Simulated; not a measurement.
# Ge4S16Sr4Li8, a composed functional: a self-consistent calculation at fixed positions

Program: an electronic-structure code (development build), plane waves with its own PAW datasets. The cell is a slab in vacuum. It was generated, and needn't be a real material.

## Input

Lengths are in Å, energies in eV and positions fractional. Keys for the starting density, mixing and convergence are left out.

```yaml
crystal:
  lattice:
    - [15.700076, 0.0, 0.0]
    - [0.171142, -5.994585, 0.0]
    - [0.0, 0.0, 14.821632]
  atoms:
    - { symbol: Ge, position: [0.337618, 0.302595, 0.116888] }
    - { symbol: Ge, position: [0.691502, 0.055371, 0.230577] }
    - { symbol: Ge, position: [0.06108, 0.93931, 0.35109] }
    - { symbol: Ge, position: [0.427203, 0.71197, 0.470607] }
    - { symbol: S, position: [0.349116, 0.926746, 0.100038] }
    - { symbol: S, position: [0.699171, 0.764137, 0.231036] }
    - { symbol: S, position: [0.082671, 0.558152, 0.35786] }
    - { symbol: S, position: [0.427252, 0.363224, 0.471989] }
    - { symbol: S, position: [0.43895, 0.469787, 0.015778] }
    - { symbol: S, position: [0.773377, 0.289304, 0.118768] }
    - { symbol: S, position: [0.172311, 0.05398, 0.245826] }
    - { symbol: S, position: [0.509154, 0.847764, 0.393842] }
    - { symbol: S, position: [0.194093, 0.403178, 0.066498] }
    - { symbol: S, position: [0.566017, 0.235343, 0.178916] }
    - { symbol: S, position: [0.922832, 0.057989, 0.292252] }
    - { symbol: S, position: [0.297927, 0.851358, 0.421018] }
    - { symbol: S, position: [0.07, 0.047109, 0.478] }
    - { symbol: S, position: [0.999059, 0.655297, 0.127444] }
    - { symbol: S, position: [0.341296, 0.470757, 0.260586] }
    - { symbol: S, position: [0.726057, 0.252618, 0.360656] }
    - { symbol: Sr, position: [0.145304, 0.937536, 0.048041] }
    - { symbol: Sr, position: [0.501774, 0.670985, 0.165353] }
    - { symbol: Sr, position: [0.882968, 0.564872, 0.288474] }
    - { symbol: Sr, position: [0.226331, 0.341939, 0.408871] }
    - { symbol: Li, position: [0.747502, 0.698385, 0.08958] }
    - { symbol: Li, position: [0.089602, 0.468674, 0.206824] }
    - { symbol: Li, position: [0.469616, 0.246942, 0.304598] }
    - { symbol: Li, position: [0.837382, 0.013524, 0.437213] }
    - { symbol: Li, position: [0.564692, 0.194139, 0.012071] }
    - { symbol: Li, position: [0.928701, 0.001503, 0.141754] }
    - { symbol: Li, position: [0.286727, 0.816764, 0.254842] }
    - { symbol: Li, position: [0.656026, 0.618343, 0.380595] }
kpoints:
  mp_grid: { grid: [2, 3, 1], shift: [0.5, 0.0, 0.0] }
magnetization:
  spin_polarized: false
scf:
  occupations: { method: methfessel_paxton, width: 0.0122 }
  lower_state_search: "off"
hamiltonian:
  pseudopotentials: { kind: paw }
  xc: { exchange: { rpbe: 0.26, pbe: 0.74 }, correlation: pbesol }
basis:
  ecutwfc: 420
```

## Result

- Free energy: -47579.4655 eV per cell, -1486.8583 eV per atom (its zero depends on the PAW datasets)
- Energy extrapolated to zero smearing: -47579.4655 eV per cell
- Valence electrons: 216
- k-points at the start of the run: 3
- Spin: not polarised

Electrons near each atom are the smooth valence density's integral over a sphere (radii in Å: Ge 1.40, S 1.32, Sr 1.40, Li 1.40). The spheres may overlap, only waves up to 11 Å⁻¹ are summed, and the values aren't ionic charges.

| Atom | Electrons |
|---|---|
| Ge 1 | 12.93 |
| Ge 2 | 13.83 |
| Ge 3 | 13.30 |
| Ge 4 | 13.64 |
| S 5 | 5.30 |
| S 6 | 6.10 |
| S 7 | 5.39 |
| S 8 | 5.37 |
| S 9 | 5.28 |
| S 10 | 5.19 |
| S 11 | 5.31 |
| S 12 | 5.64 |
| S 13 | 5.25 |
| S 14 | 5.38 |
| S 15 | 5.35 |
| S 16 | 5.27 |
| S 17 | 5.50 |
| S 18 | 5.30 |
| S 19 | 5.36 |
| S 20 | 5.32 |
| Sr 21 | 7.95 |
| Sr 22 | 8.07 |
| Sr 23 | 7.98 |
| Sr 24 | 8.03 |
| Li 25 | 2.59 |
| Li 26 | 3.04 |
| Li 27 | 2.67 |
| Li 28 | 2.43 |
| Li 29 | 2.43 |
| Li 30 | 2.80 |
| Li 31 | 3.09 |
| Li 32 | 2.55 |

Long-wave Fourier components of the smooth valence density, as its integral over the cell times exp(-iG·r), in electrons:

| h k l | d, Å | Re | Im |
|---|---|---|---|
| 1 0 0 | 15.694 | -13.9 | -29.4 |
| 0 0 1 | 14.822 | -7.08 | -138 |
| 1 0 1 | 10.776 | -7.89 | 3.95 |
| 1 0 -1 | 10.776 | -1.58 | 3.04 |
| 2 0 0 | 7.847 | 1.83 | 2.71 |
| 0 0 2 | 7.411 | -6.88 | 0.12 |
| 2 0 1 | 6.935 | -18.6 | 3.68 |
| 2 0 -1 | 6.935 | -10.2 | -8.53 |
| 1 0 2 | 6.701 | -13.5 | -18.1 |
| 1 0 -2 | 6.701 | -16.2 | -52.4 |
| 0 1 0 | 5.995 | 8.90 | 0.25 |
| 1 1 0 | 5.654 | 20.6 | 11.5 |
| 0 1 1 | 5.557 | -8.90 | -25.9 |
| 0 1 -1 | 5.557 | -5.99 | -6.56 |

This state isn't known to be the ground state.
